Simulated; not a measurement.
# WSr2O6Co, a composed functional: a self-consistent calculation at fixed positions

Program: an electronic-structure code (development build), plane waves with its own PAW datasets. The cell is a slab in vacuum. It was generated, and needn't be a real material.

## Input

Lengths are in Å, energies in eV and positions fractional. Keys for the starting density, mixing and convergence are left out.

```yaml
crystal:
  lattice:
    - [5.622131, 0.0, 0.0]
    - [-2.811155, 9.323785, 0.0]
    - [0.0, 0.0, 18.78643584]
  atoms:
    - { symbol: W, position: [0.182241, 0.713642, 0.50653789] }
    - { symbol: Sr, position: [0.352403, 0.081756, 0.47073487] }
    - { symbol: Sr, position: [0.913199, 0.353865, 0.53248839] }
    - { symbol: O, position: [0.400578, 0.601078, 0.47286215] }
    - { symbol: O, position: [0.497365, 0.852438, 0.53426525] }
    - { symbol: O, position: [0.010185, 0.882058, 0.54066918] }
    - { symbol: O, position: [0.847344, 0.588973, 0.4749312] }
    - { symbol: O, position: [0.852903, 0.07022, 0.47153705] }
    - { symbol: O, position: [0.520639, 0.381123, 0.5475459] }
    - { symbol: Co, position: [0.545811, 0.442104, 0.4524541] }
kpoints:
  mp_grid: { grid: [4, 2, 1], shift: [0.5, 0.5, 0.0] }
magnetization:
  spin_polarized: false
scf:
  occupations: { method: fermi_dirac }
  lower_state_search: "off"
hamiltonian:
  pseudopotentials: { kind: paw }
  xc: { exchange: r2scan, correlation: pbesol }
efield:
  axis: 3
  dipole_correction: true
basis:
  ecutwfc: 500
```

## Result

- Free energy: -26078.7095 eV per cell, -2607.8710 eV per atom (its zero depends on the PAW datasets)
- Energy extrapolated to zero smearing: -26078.5581 eV per cell
- Valence electrons: 87
- k-points at the start of the run: 4
- Spin: not polarised

Electrons near each atom are the smooth valence density's integral over a sphere (radii in Å: W 1.40, Sr 1.40, O 0.95, Co 1.39). The spheres may overlap, only waves up to 11 Å⁻¹ are summed, and the values aren't ionic charges.

| Atom | Electrons |
|---|---|
| W 1 | 12.31 |
| Sr 2 | 7.91 |
| Sr 3 | 8.03 |
| O 4 | 5.61 |
| O 5 | 5.50 |
| O 6 | 5.39 |
| O 7 | 5.64 |
| O 8 | 5.38 |
| O 9 | 5.57 |
| Co 10 | 16.69 |

Long-wave Fourier components of the smooth valence density, as its integral over the cell times exp(-iG·r), in electrons:

| h k l | d, Å | Re | Im |
|---|---|---|---|
| 0 0 1 | 18.786 | -83.9 | -2.57 |
| 0 0 2 | 9.393 | 75.1 | 4.88 |
| 0 1 0 | 9.324 | -16.4 | 4.48 |
| 0 1 1 | 8.352 | 13.8 | -1.58 |
| 0 1 -1 | 8.352 | 17.5 | -7.90 |
| 0 1 2 | 6.617 | -9.96 | -0.54 |
| 0 1 -2 | 6.617 | -16.9 | 11.4 |
| 0 0 3 | 6.262 | -62.0 | -6.73 |
| 1 -1 0 | 5.383 | 0.44 | -14.4 |
| 1 0 0 | 5.383 | -11.6 | -1.27 |
| 0 1 3 | 5.199 | 5.46 | 1.75 |
| 0 1 -3 | 5.199 | 14.7 | -14.6 |
| 1 -1 1 | 5.175 | -1.85 | 9.52 |
| 1 -1 -1 | 5.175 | 1.91 | 17.7 |

This state isn't known to be the ground state.
